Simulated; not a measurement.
# Ba4Te2O2, r2SCAN: a self-consistent calculation at fixed positions

Program: an electronic-structure code (development build), plane waves with its own PAW datasets. The cell is a slab in vacuum. It was generated, and needn't be a real material.

## Input

Lengths are in Å, energies in eV and positions fractional. Keys for the starting density, mixing and convergence are left out.

```yaml
crystal:
  lattice:
    - [5.122342, 0.0, 0.0]
    - [0.035571, 11.352377, 0.0]
    - [0.0, 0.0, 21.12990639]
  atoms:
    - { symbol: Ba, position: [0.749246, 0.143939, 0.42515816] }
    - { symbol: Ba, position: [0.294139, 0.778254, 0.45707013] }
    - { symbol: Ba, position: [0.236764, 0.391884, 0.48436509] }
    - { symbol: Ba, position: [0.795491, 0.323603, 0.59772657] }
    - { symbol: Te, position: [0.244807, 0.065962, 0.53295273] }
    - { symbol: Te, position: [0.722752, 0.650092, 0.56318058] }
    - { symbol: O, position: [0.70591, 0.330729, 0.47958653] }
    - { symbol: O, position: [0.275593, 0.551931, 0.40227343] }
kpoints:
  mp_grid: { grid: [4, 2, 1], shift: [0.5, 0.5, 0.0] }
magnetization:
  spin_polarized: false
scf:
  occupations: { method: fermi_dirac }
  lower_state_search: "off"
hamiltonian:
  pseudopotentials: { kind: paw }
  xc: r2scan
efield:
  axis: 3
  dipole_correction: true
basis:
  ecutwfc: 500
```

## Result

- Free energy: -38990.2113 eV per cell, -4873.7764 eV per atom (its zero depends on the PAW datasets)
- Energy extrapolated to zero smearing: -38990.1260 eV per cell
- Valence electrons: 84
- k-points at the start of the run: 4
- Spin: not polarised

Electrons near each atom are the smooth valence density's integral over a sphere (radii in Å: Ba 1.40, Te 1.40, O 0.95). The spheres may overlap, only waves up to 11 Å⁻¹ are summed, and the values aren't ionic charges.

| Atom | Electrons |
|---|---|
| Ba 1 | 7.38 |
| Ba 2 | 7.29 |
| Ba 3 | 7.41 |
| Ba 4 | 7.34 |
| Te 5 | 14.10 |
| Te 6 | 14.04 |
| O 7 | 5.63 |
| O 8 | 5.43 |

Long-wave Fourier components of the smooth valence density, as the integral over the cell of the density times exp(-iG·r), in electrons:

| h k l | d, Å | Re | Im |
|---|---|---|---|
| 0 0 1 | 21.130 | -76.7 | 2.84 |
| 0 1 0 | 11.352 | -7.85 | -8.53 |
| 0 0 2 | 10.565 | 57.5 | -4.95 |
| 0 1 1 | 10.000 | 5.95 | 6.86 |
| 0 1 -1 | 10.000 | 6.22 | 8.75 |
| 0 1 2 | 7.734 | -0.54 | -4.99 |
| 0 1 -2 | 7.734 | -2.71 | -7.33 |
| 0 0 3 | 7.043 | -33.4 | 6.04 |
| 0 1 3 | 5.985 | -6.44 | 4.39 |
| 0 1 -3 | 5.985 | -0.48 | 5.15 |
| 0 2 0 | 5.676 | -3.82 | -14.2 |
| 0 2 1 | 5.482 | 4.18 | 10.3 |
| 0 2 -1 | 5.482 | 2.53 | 14.8 |
| 0 0 4 | 5.282 | 11.7 | -6.31 |

This state isn't known to be the ground state.
